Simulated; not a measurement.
# Ge3Se8Ba, PBE: a self-consistent calculation at fixed positions

Program: an electronic-structure code (development build), plane waves with its own PAW datasets. The system is an isolated atom, molecule or cluster in a periodic box.

## Input

Lengths are in Å, energies in eV and positions fractional. Keys for the starting density, mixing and convergence are left out.

```yaml
crystal:
  lattice:
    - [13.853342, 0.0, 0.0]
    - [0.0, 13.939922, 0.0]
    - [0.0, 0.0, 13.984703]
  atoms:
    - { symbol: Ge, position: [0.293028308, 0.467713561, 0.657971159] }
    - { symbol: Se, position: [0.441436922, 0.710810279, 0.495458172] }
    - { symbol: Se, position: [0.570042809, 0.644995034, 0.67800352] }
    - { symbol: Se, position: [0.428215041, 0.390946528, 0.694754166] }
    - { symbol: Ge, position: [0.707822745, 0.569996552, 0.715168916] }
    - { symbol: Se, position: [0.699622131, 0.416378687, 0.661523052] }
    - { symbol: Se, position: [0.287531915, 0.464876081, 0.497110145] }
    - { symbol: Se, position: [0.511204764, 0.285746074, 0.431641595] }
    - { symbol: Ba, position: [0.515496881, 0.498767782, 0.508951227] }
    - { symbol: Ge, position: [0.435986772, 0.714253926, 0.333053351] }
    - { symbol: Se, position: [0.712468085, 0.576730264, 0.404824949] }
    - { symbol: Se, position: [0.428348904, 0.55712039, 0.284831084] }
kpoints:
  mp_grid: { grid: [1, 1, 1], shift: [0.0, 0.0, 0.0] }
magnetization:
  spin_polarized: false
scf:
  occupations: { method: gaussian, width: 0.0313 }
  lower_state_search: "off"
hamiltonian:
  pseudopotentials: { kind: paw }
  xc: pbe
basis:
  ecutwfc: 420
```

## Result

- Free energy: -62581.6676 eV per cell, -5215.1390 eV per atom (its zero depends on the PAW datasets)
- Energy extrapolated to zero smearing: -62581.6340 eV per cell
- Valence electrons: 180
- k-points at the start of the run: 1
- Spin: not polarised

Electrons near each atom are the smooth valence density's integral over a sphere (radii in Å: Ge 1.40, Se 1.40, Ba 1.40). The spheres may overlap, only waves up to 11 Å⁻¹ are summed, and the values aren't ionic charges.

| Atom | Electrons |
|---|---|
| Ge 1 | 12.97 |
| Se 2 | 14.92 |
| Se 3 | 14.94 |
| Se 4 | 14.92 |
| Ge 5 | 12.90 |
| Se 6 | 14.86 |
| Se 7 | 14.89 |
| Se 8 | 14.58 |
| Ba 9 | 7.40 |
| Ge 10 | 12.84 |
| Se 11 | 14.58 |
| Se 12 | 14.85 |

Long-wave Fourier components of the smooth valence density, as its integral over the cell times exp(-iG·r), in electrons:

| h k l | d, Å | Re | Im |
|---|---|---|---|
| 0 0 1 | 13.985 | -109 | 24.1 |
| 0 1 0 | 13.940 | -124 | 20.0 |
| 1 0 0 | 13.853 | -114 | -0.95 |
| 0 1 1 | 9.873 | 87.5 | -36.9 |
| 0 1 -1 | 9.873 | 55.2 | 18.8 |
| 1 0 1 | 9.842 | 52.2 | 2.66 |
| 1 0 -1 | 9.842 | 85.0 | 9.78 |
| 1 1 0 | 9.826 | 61.5 | -18.7 |
| 1 -1 0 | 9.826 | 74.5 | 15.6 |
| 1 1 1 | 8.040 | -34.0 | 0.97 |
| 1 1 -1 | 8.040 | -35.1 | 8.47 |
| 1 -1 1 | 8.040 | -19.3 | 10.4 |
| 1 -1 -1 | 8.040 | -58.1 | -33.7 |
| 0 0 2 | 6.992 | -10.9 | -8.66 |

This state isn't known to be the ground state.
